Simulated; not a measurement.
# Al15As16, r2SCAN: a self-consistent calculation at fixed positions

Program: an electronic-structure code (development build), plane waves with its own PAW datasets. The cell is a crystal's, with a point defect. It was generated, and needn't be a real material.

## Input

Lengths are in Å, energies in eV and positions fractional. Keys for the starting density, mixing and convergence are left out.

```yaml
crystal:
  lattice:
    - [-5.68250716, 5.68250716, 5.68250716]
    - [5.68250716, -5.68250716, 5.68250716]
    - [5.68250716, 5.68250716, -5.68250716]
  atoms:
    - { symbol: Al, position: [0.0, 0.25, 0.75] }
    - { symbol: Al, position: [0.0, 0.5, 0.5] }
    - { symbol: Al, position: [0.0, 0.75, 0.25] }
    - { symbol: Al, position: [0.25, 0.0, 0.75] }
    - { symbol: Al, position: [0.25, 0.25, 0.5] }
    - { symbol: Al, position: [0.25, 0.5, 0.25] }
    - { symbol: Al, position: [0.25, 0.75, 0.0] }
    - { symbol: Al, position: [0.5, 0.0, 0.5] }
    - { symbol: Al, position: [0.5, 0.25, 0.25] }
    - { symbol: Al, position: [0.5, 0.5, 0.0] }
    - { symbol: Al, position: [0.5, 0.75, 0.75] }
    - { symbol: Al, position: [0.75, 0.0, 0.25] }
    - { symbol: Al, position: [0.75, 0.25, 0.0] }
    - { symbol: Al, position: [0.75, 0.5, 0.75] }
    - { symbol: Al, position: [0.75, 0.75, 0.5] }
    - { symbol: As, position: [0.25, 0.25, 0.25], spin: 0.5 }
    - { symbol: As, position: [0.25, 0.5, 0.0] }
    - { symbol: As, position: [0.25, 0.75, 0.75] }
    - { symbol: As, position: [0.25, 0.0, 0.5] }
    - { symbol: As, position: [0.5, 0.25, 0.0] }
    - { symbol: As, position: [0.5, 0.5, 0.75] }
    - { symbol: As, position: [0.5, 0.75, 0.5] }
    - { symbol: As, position: [0.5, 0.0, 0.25] }
    - { symbol: As, position: [0.75, 0.25, 0.75] }
    - { symbol: As, position: [0.75, 0.5, 0.5] }
    - { symbol: As, position: [0.75, 0.75, 0.25] }
    - { symbol: As, position: [0.75, 0.0, 0.0], spin: 0.5 }
    - { symbol: As, position: [0.0, 0.25, 0.5] }
    - { symbol: As, position: [0.0, 0.5, 0.25] }
    - { symbol: As, position: [0.0, 0.75, 0.0], spin: 0.5 }
    - { symbol: As, position: [0.0, 0.0, 0.75], spin: 0.5 }
kpoints:
  mp_grid: { grid: [3, 3, 3], shift: [0.5, 0.5, 0.5] }
magnetization:
  spin_polarized: true
scf:
  occupations: { method: fermi_dirac }
hamiltonian:
  pseudopotentials: { kind: paw }
  xc: r2scan
basis:
  ecutwfc: 500
total_charge: -1
```

## Result

- Free energy: -85948.8596 eV per cell, -2772.5439 eV per atom (its zero depends on the PAW datasets)
- Energy extrapolated to zero smearing: -85948.7687 eV per cell
- Valence electrons: 286
- k-points at the start of the run: 4
- Spin: collinear

Electrons near each atom are the smooth valence density's integral over a sphere (radii in Å: Al 1.40, As 1.40). The spheres may overlap, only waves up to 11 Å⁻¹ are summed, and the values aren't ionic charges. The spin moments are the program's own, from other spheres that don't overlap.

| Atom | Electrons | Spin moment, μB |
|---|---|---|
| Al 1 | 2.18 | 0.00 |
| Al 2 | 2.19 | 0.01 |
| Al 3 | 2.18 | 0.00 |
| Al 4 | 2.18 | 0.00 |
| Al 5 | 2.18 | 0.00 |
| Al 6 | 2.18 | 0.00 |
| Al 7 | 2.18 | 0.00 |
| Al 8 | 2.19 | 0.01 |
| Al 9 | 2.18 | 0.00 |
| Al 10 | 2.19 | 0.01 |
| Al 11 | 2.18 | 0.00 |
| Al 12 | 2.18 | 0.00 |
| Al 13 | 2.18 | 0.00 |
| Al 14 | 2.18 | 0.00 |
| Al 15 | 2.18 | 0.00 |
| As 16 | 14.14 | 0.16 |
| As 17 | 14.34 | 0.02 |
| As 18 | 14.34 | 0.02 |
| As 19 | 14.34 | 0.02 |
| As 20 | 14.34 | 0.02 |
| As 21 | 14.34 | 0.02 |
| As 22 | 14.34 | 0.02 |
| As 23 | 14.34 | 0.02 |
| As 24 | 14.34 | 0.02 |
| As 25 | 14.34 | 0.02 |
| As 26 | 14.34 | 0.02 |
| As 27 | 14.14 | 0.16 |
| As 28 | 14.34 | 0.02 |
| As 29 | 14.34 | 0.02 |
| As 30 | 14.14 | 0.16 |
| As 31 | 14.14 | 0.16 |

Long-wave Fourier components of the smooth valence density, as its integral over the cell times exp(-iG·r), in electrons:

| h k l | d, Å | Re | Im |
|---|---|---|---|
| 1 0 0 | 8.036 | -2.24 | 0.00 |
| 0 0 1 | 8.036 | -2.24 | 0.00 |
| 0 1 0 | 8.036 | -2.24 | 0.00 |
| 0 1 -1 | 8.036 | -2.24 | 0.00 |
| 1 0 -1 | 8.036 | -2.24 | 0.00 |
| 1 -1 0 | 8.036 | -2.24 | 0.00 |
| 1 1 -1 | 5.683 | -1.82 | 0.00 |
| 1 -1 1 | 5.683 | -1.82 | 0.00 |
| 1 -1 -1 | 5.683 | -1.82 | 0.00 |
| 0 1 1 | 4.640 | -1.38 | 0.06 |
| 0 1 -2 | 4.640 | -1.38 | 0.06 |
| 0 2 -1 | 4.640 | -1.38 | -0.06 |
| 1 0 1 | 4.640 | -1.38 | 0.06 |
| 1 1 0 | 4.640 | -1.38 | 0.06 |

This state isn't known to be the ground state.
